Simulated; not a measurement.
# S2Cu, r2SCAN +U: a self-consistent calculation at fixed positions

Program: an electronic-structure code (development build), plane waves with its own PAW datasets. The cell is a known structure type with other elements put in, at an estimated volume. It was generated, and needn't be a real material.

## Input

Lengths are in Å, energies in eV and positions fractional. Keys for the starting density, mixing and convergence are left out.

```yaml
crystal:
  lattice:
    - [3.31447282, 0.0, 0.0]
    - [1.65723641, -2.88365042, 0.0]
    - [0.0, 0.0, -14.76721493]
  atoms:
    - { symbol: S, position: [0.253, 0.494, 0.60526] }
    - { symbol: S, position: [0.253, 0.494, 0.39474] }
    - { symbol: Cu, position: [0.9202, 0.1596, 0.5] }
kpoints:
  mp_grid: { grid: [6, 6, 2], shift: [0.0, 0.5, 0.0] }
magnetization:
  spin_polarized: false
scf:
  occupations: { method: fermi_dirac }
  lower_state_search: "off"
hamiltonian:
  pseudopotentials: { kind: paw }
  xc: r2scan
  hubbard:
    projectors: all-electron-ortho-atomic
    sites: [{ species: Cu, l: d, u_eff: 5.37 }]
basis:
  ecutwfc: 500
```

## Result

- Free energy: -8440.4731 eV per cell, -2813.4910 eV per atom (its zero depends on the PAW datasets)
- Energy extrapolated to zero smearing: -8440.4308 eV per cell
- Valence electrons: 31
- k-points at the start of the run: 24
- Spin: not polarised

Electrons near each atom are the smooth valence density's integral over a sphere (radii in Å: S 1.32, Cu 1.40). The spheres may overlap, only waves up to 11 Å⁻¹ are summed, and the values aren't ionic charges.

| Atom | Electrons |
|---|---|
| S 1 | 5.01 |
| S 2 | 5.01 |
| Cu 3 | 18.56 |

Eigenvalues of the Hubbard occupation matrices (for one spin):

- Cu 3 3d: 0.92 0.93 0.99 0.99 1.00

Long-wave Fourier components of the smooth valence density, as the integral over the cell of the density times exp(-iG·r), in electrons:

| h k l | d, Å | Re | Im |
|---|---|---|---|
| 0 0 1 | 14.767 | -27.9 | 0.00 |
| 0 0 2 | 7.384 | 20.5 | 0.00 |
| 0 0 3 | 4.922 | -13.5 | 0.00 |
| 0 0 4 | 3.692 | 9.82 | 0.00 |
| 0 0 5 | 2.953 | -9.59 | 0.00 |
| 0 1 0 | 2.884 | 3.00 | -12.2 |
| 1 0 0 | 2.874 | 12.4 | 2.23 |
| 1 1 0 | 2.874 | 12.4 | -2.23 |
| 0 1 1 | 2.830 | -4.04 | 12.1 |
| 0 1 -1 | 2.830 | -4.04 | 12.1 |
| 1 0 1 | 2.821 | -12.3 | -3.27 |
| 1 0 -1 | 2.821 | -12.3 | -3.27 |
| 1 1 1 | 2.821 | -12.3 | 3.27 |
| 1 1 -1 | 2.821 | -12.3 | 3.27 |

This state isn't known to be the ground state.
